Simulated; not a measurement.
# Lu2P2Rh2O10, r2SCAN: a self-consistent calculation at fixed positions

Program: an electronic-structure code (development build), plane waves with its own PAW datasets. The cell is a known structure type with other elements put in, at an estimated volume. It was generated, and needn't be a real material.

## Input

Lengths are in Å, energies in eV and positions fractional. Keys for the starting density, mixing and convergence are left out.

```yaml
crystal:
  lattice:
    - [6.690568, 0.0, 0.0]
    - [0.0, 8.672963, 0.0]
    - [-3.111766, 0.0, 6.601772]
  atoms:
    - { symbol: Lu, position: [0.7464, 0.2617, 0.0285] }
    - { symbol: Lu, position: [0.2536, 0.7617, 0.9715] }
    - { symbol: P, position: [0.2495, 0.4344, 0.2487] }
    - { symbol: P, position: [0.7505, 0.9344, 0.7513] }
    - { symbol: Rh, position: [0.2473, 0.4129, 0.7167] }
    - { symbol: Rh, position: [0.7527, 0.9129, 0.2833] }
    - { symbol: O, position: [0.7486, 0.1793, 0.7472] }
    - { symbol: O, position: [0.2514, 0.6793, 0.2528] }
    - { symbol: O, position: [0.8479, 0.0392, 0.1301] }
    - { symbol: O, position: [0.1521, 0.5392, 0.8699] }
    - { symbol: O, position: [0.0612, 0.3282, 0.0919] }
    - { symbol: O, position: [0.9388, 0.8282, 0.9081] }
    - { symbol: O, position: [0.6439, 0.463, 0.8664] }
    - { symbol: O, position: [0.3561, 0.963, 0.1336] }
    - { symbol: O, position: [0.4282, 0.1793, 0.8994] }
    - { symbol: O, position: [0.5718, 0.6793, 0.1006] }
kpoints:
  mp_grid: { grid: [3, 2, 3], shift: [0.5, 0.5, 0.0] }
magnetization:
  spin_polarized: false
scf:
  occupations: { method: fermi_dirac }
  lower_state_search: "off"
hamiltonian:
  pseudopotentials: { kind: paw }
  xc: r2scan
basis:
  ecutwfc: 500
```

## Result

- Free energy: -49502.9851 eV per cell, -3093.9366 eV per atom (its zero depends on the PAW datasets)
- Energy extrapolated to zero smearing: -49502.7659 eV per cell
- Valence electrons: 154
- k-points at the start of the run: 5
- Spin: not polarised

Electrons near each atom are the smooth valence density's integral over a sphere (radii in Å: Lu 1.40, P 1.39, Rh 1.40, O 0.95). The spheres may overlap, only waves up to 11 Å⁻¹ are summed, and the values aren't ionic charges.

| Atom | Electrons |
|---|---|
| Lu 1 | 23.46 |
| Lu 2 | 23.46 |
| P 3 | 4.97 |
| P 4 | 4.97 |
| Rh 5 | 15.85 |
| Rh 6 | 15.85 |
| O 7 | 5.46 |
| O 8 | 5.46 |
| O 9 | 5.63 |
| O 10 | 5.63 |
| O 11 | 5.81 |
| O 12 | 5.81 |
| O 13 | 5.42 |
| O 14 | 5.42 |
| O 15 | 5.43 |
| O 16 | 5.43 |

Long-wave Fourier components of the smooth valence density, as its integral over the cell times exp(-iG·r), in electrons:

| h k l | d, Å | Re | Im |
|---|---|---|---|
| 0 0 1 | 6.602 | 72.4 | 0.00 |
| 1 0 0 | 6.052 | -1.18 | 0.00 |
| 1 0 -1 | 5.882 | -19.1 | 0.00 |
| 0 1 1 | 5.253 | 15.1 | -22.7 |
| 0 1 -1 | 5.253 | -15.1 | 22.7 |
| 1 1 0 | 4.963 | 31.1 | 31.1 |
| 1 -1 0 | 4.963 | -31.1 | 31.1 |
| 1 1 -1 | 4.868 | 52.2 | -7.89 |
| 1 -1 -1 | 4.868 | -52.2 | -7.89 |
| 0 2 0 | 4.337 | -24.6 | 24.9 |
| 1 0 1 | 3.737 | 16.0 | 0.00 |
| 0 2 1 | 3.624 | -37.0 | 1.56 |
| 0 2 -1 | 3.624 | -37.0 | 1.56 |
| 1 0 -2 | 3.618 | -5.04 | 0.00 |

This state isn't known to be the ground state.
